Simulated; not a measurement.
# Tl2Cl2, PBE: a self-consistent calculation at fixed positions

Program: an electronic-structure code (development build), plane waves with its own PAW datasets. The cell is strained, with displaced atoms. It was generated, and needn't be a real material.

## Input

Lengths are in Å, energies in eV and positions fractional. Keys for the starting density, mixing and convergence are left out.

```yaml
crystal:
  lattice:
    - [7.623962, 0.213702, -0.086419]
    - [0.106851, 3.653569, 0.01666]
    - [-0.043209, 0.01666, 3.740249]
  atoms:
    - { symbol: Tl, position: [0.984674, 0.991841, 0.995504] }
    - { symbol: Tl, position: [0.508321, 0.956449, 0.027416] }
    - { symbol: Cl, position: [0.231774, 0.491686, 0.509006] }
    - { symbol: Cl, position: [0.762989, 0.492135, 0.515463] }
kpoints:
  mp_grid: { grid: [3, 5, 5], shift: [0.0, 0.0, 0.5] }
magnetization:
  spin_polarized: false
scf:
  occupations: { method: fermi_dirac }
  lower_state_search: "off"
hamiltonian:
  pseudopotentials: { kind: paw }
  xc: pbe
basis:
  ecutwfc: 420
```

## Result

- Free energy: -25050.9206 eV per cell, -6262.7301 eV per atom (its zero depends on the PAW datasets)
- Energy extrapolated to zero smearing: -25050.9206 eV per cell
- Valence electrons: 40
- k-points at the start of the run: 38
- Spin: not polarised

Electrons near each atom are the smooth valence density's integral over a sphere (radii in Å: Tl 1.40, Cl 1.28). The spheres may overlap, only waves up to 11 Å⁻¹ are summed, and the values aren't ionic charges.

| Atom | Electrons |
|---|---|
| Tl 1 | 11.17 |
| Tl 2 | 11.13 |
| Cl 3 | 6.17 |
| Cl 4 | 6.20 |

Long-wave Fourier components of the smooth valence density, as its integral over the cell times exp(-iG·r), in electrons:

| h k l | d, Å | Re | Im |
|---|---|---|---|
| 1 0 0 | 7.613 | 1.24 | 1.70 |
| 2 0 0 | 3.807 | 7.71 | 0.44 |
| 0 0 1 | 3.739 | 7.57 | -0.50 |
| 0 1 0 | 3.649 | 7.27 | 2.19 |
| 1 0 -1 | 3.388 | -0.58 | -0.43 |
| 1 1 0 | 3.367 | -0.69 | -0.58 |
| 1 0 1 | 3.326 | -0.79 | 2.71 |
| 1 -1 0 | 3.219 | -0.34 | 2.73 |
| 2 1 0 | 2.713 | 18.0 | 3.02 |
| 2 0 -1 | 2.699 | 18.0 | 2.07 |
| 2 0 1 | 2.637 | 17.1 | -0.57 |
| 0 1 1 | 2.625 | 17.5 | 0.91 |
| 0 1 -1 | 2.599 | 16.6 | 3.36 |
| 2 -1 0 | 2.562 | 16.3 | -1.39 |

This state isn't known to be the ground state.
